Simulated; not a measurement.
# TeCr, PBE: a self-consistent calculation at fixed positions

Program: an electronic-structure code (development build), plane waves with its own PAW datasets. The cell is a known structure type with other elements put in, at an estimated volume. It was generated, and needn't be a real material.

## Input

Lengths are in Å, energies in eV and positions fractional. Keys for the starting density, mixing and convergence are left out.

```yaml
crystal:
  lattice:
    - [0.0, 2.835184, 2.835184]
    - [2.835184, 0.0, 2.835184]
    - [2.835184, 2.835184, 0.0]
  atoms:
    - { symbol: Te, position: [0.0, 0.0, 0.0] }
    - { symbol: Cr, position: [0.5, 0.5, 0.5] }
kpoints:
  mp_grid: { grid: [6, 6, 6], shift: [0.0, 0.0, 0.0] }
magnetization:
  spin_polarized: false
scf:
  occupations: { method: fermi_dirac }
  lower_state_search: "off"
hamiltonian:
  pseudopotentials: { kind: paw }
  xc: pbe
basis:
  ecutwfc: 420
```

## Result

- Free energy: -10355.9722 eV per cell, -5177.9861 eV per atom (its zero depends on the PAW datasets)
- Energy extrapolated to zero smearing: -10355.8455 eV per cell
- Valence electrons: 30
- k-points at the start of the run: 16
- Spin: not polarised

Electrons near each atom are the smooth valence density's integral over a sphere (radii in Å: Te 1.40, Cr 1.40). The spheres may overlap, only waves up to 11 Å⁻¹ are summed, and the values aren't ionic charges.

| Atom | Electrons |
|---|---|
| Te 1 | 14.17 |
| Cr 2 | 13.02 |

Long-wave Fourier components of the smooth valence density, as its integral over the cell times exp(-iG·r), in electrons:

| h k l | d, Å | Re | Im |
|---|---|---|---|
| 0 0 1 | 3.274 | 0.19 | 0.00 |
| 0 1 0 | 3.274 | 0.19 | 0.00 |
| 1 0 0 | 3.274 | 0.19 | 0.00 |
| 1 1 1 | 3.274 | 0.19 | 0.00 |
| 0 1 1 | 2.835 | 17.9 | 0.00 |
| 1 0 1 | 2.835 | 17.9 | 0.00 |
| 1 1 0 | 2.835 | 17.9 | 0.00 |
| 0 1 -1 | 2.005 | 12.7 | 0.00 |
| 1 0 -1 | 2.005 | 12.7 | 0.00 |
| 1 1 2 | 2.005 | 12.7 | 0.00 |
| 1 -1 0 | 2.005 | 12.7 | 0.00 |
| 1 2 1 | 2.005 | 12.7 | 0.00 |
| 2 1 1 | 2.005 | 12.7 | 0.00 |
| 0 1 2 | 1.710 | -0.77 | 0.00 |

This state isn't known to be the ground state.
